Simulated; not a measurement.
# TmS2K, PBE +U: a self-consistent calculation at fixed positions

Program: an electronic-structure code (development build), plane waves with its own PAW datasets. The cell is a crystal's, with a point defect. It was generated, and needn't be a real material.

## Input

Lengths are in Å, energies in eV and positions fractional. Keys for the starting density, mixing and convergence are left out.

```yaml
crystal:
  lattice:
    - [4.237154, -0.029123, 0.046623]
    - [-2.143798, 3.635978, -0.006355]
    - [-2.048534, 1.254642, 7.121342]
  atoms:
    - { symbol: Tm, position: [0.039324, 0.003764, 0.973838], spin: 6.21 }
    - { symbol: S, position: [0.251415, 0.717926, 0.815254], spin: 0.6 }
    - { symbol: S, position: [0.701321, 0.238969, 0.222661], spin: 0.6 }
    - { symbol: K, position: [0.523173, 0.460954, 0.501861], spin: 0.6 }
kpoints:
  mp_grid: { grid: [5, 5, 3], shift: [0.0, 0.5, 0.5] }
magnetization:
  spin_polarized: true
scf:
  occupations: { method: fermi_dirac, width: 0.1354 }
  lower_state_search: "off"
hamiltonian:
  pseudopotentials: { kind: paw }
  xc: pbe
  hubbard:
    projectors: all-electron-ortho-atomic
    sites:
      - { species: Tm, l: f, u_eff: 6.83 }
      - { species: S, l: p, u_eff: 0.0 }
    v: [{ species: [Tm, S], l: [f, p], v: 1.3, r_cut: 2.981 }]
basis:
  ecutwfc: 420
```

## Result

- Free energy: -16259.0361 eV per cell, -4064.7590 eV per atom (its zero depends on the PAW datasets)
- Valence electrons: 44
- Spin: collinear
- Total spin moment of the cell: about 2.0 μB

Electrons near each atom are the smooth valence density's integral over a sphere (radii in Å: Tm 1.40, S 1.32, K 1.40). The spheres may overlap, only waves up to 11 Å⁻¹ are summed, and the values aren't ionic charges. The spin moments are the program's own, from other spheres that don't overlap.

| Atom | Electrons | Spin moment, μB |
|---|---|---|
| Tm 1 | 20.67 | 1.88 |
| S 2 | 5.45 | 0.01 |
| S 3 | 5.27 | 0.04 |
| K 4 | 7.86 | 0.00 |

Long-wave Fourier components of the smooth valence density, as its integral over the cell times exp(-iG·r), in electrons:

| h k l | d, Å | Re | Im |
|---|---|---|---|
| 0 0 1 | 7.138 | 15.9 | 3.04 |
| 1 -1 -1 | 3.617 | 9.87 | -4.35 |
| 1 0 0 | 3.597 | 9.65 | -3.54 |
| 0 0 2 | 3.569 | 16.3 | 6.74 |
| 0 1 0 | 3.565 | 10.9 | -1.85 |
| 1 -1 0 | 3.495 | 15.1 | -6.06 |
| 0 1 1 | 3.440 | 15.6 | 3.54 |
| 1 0 -1 | 3.417 | 14.6 | -9.20 |
| 1 0 1 | 3.041 | 25.7 | -1.95 |
| 1 -1 -2 | 3.012 | 22.9 | -8.71 |
| 0 1 -1 | 2.986 | 25.0 | -0.36 |
| 1 -1 1 | 2.811 | 8.28 | 1.17 |
| 0 1 2 | 2.778 | 7.33 | 3.67 |
| 1 0 -2 | 2.739 | 6.05 | -8.23 |

This state isn't known to be the ground state. An open f shell has many self-consistent states, and a run often ends in a higher one.
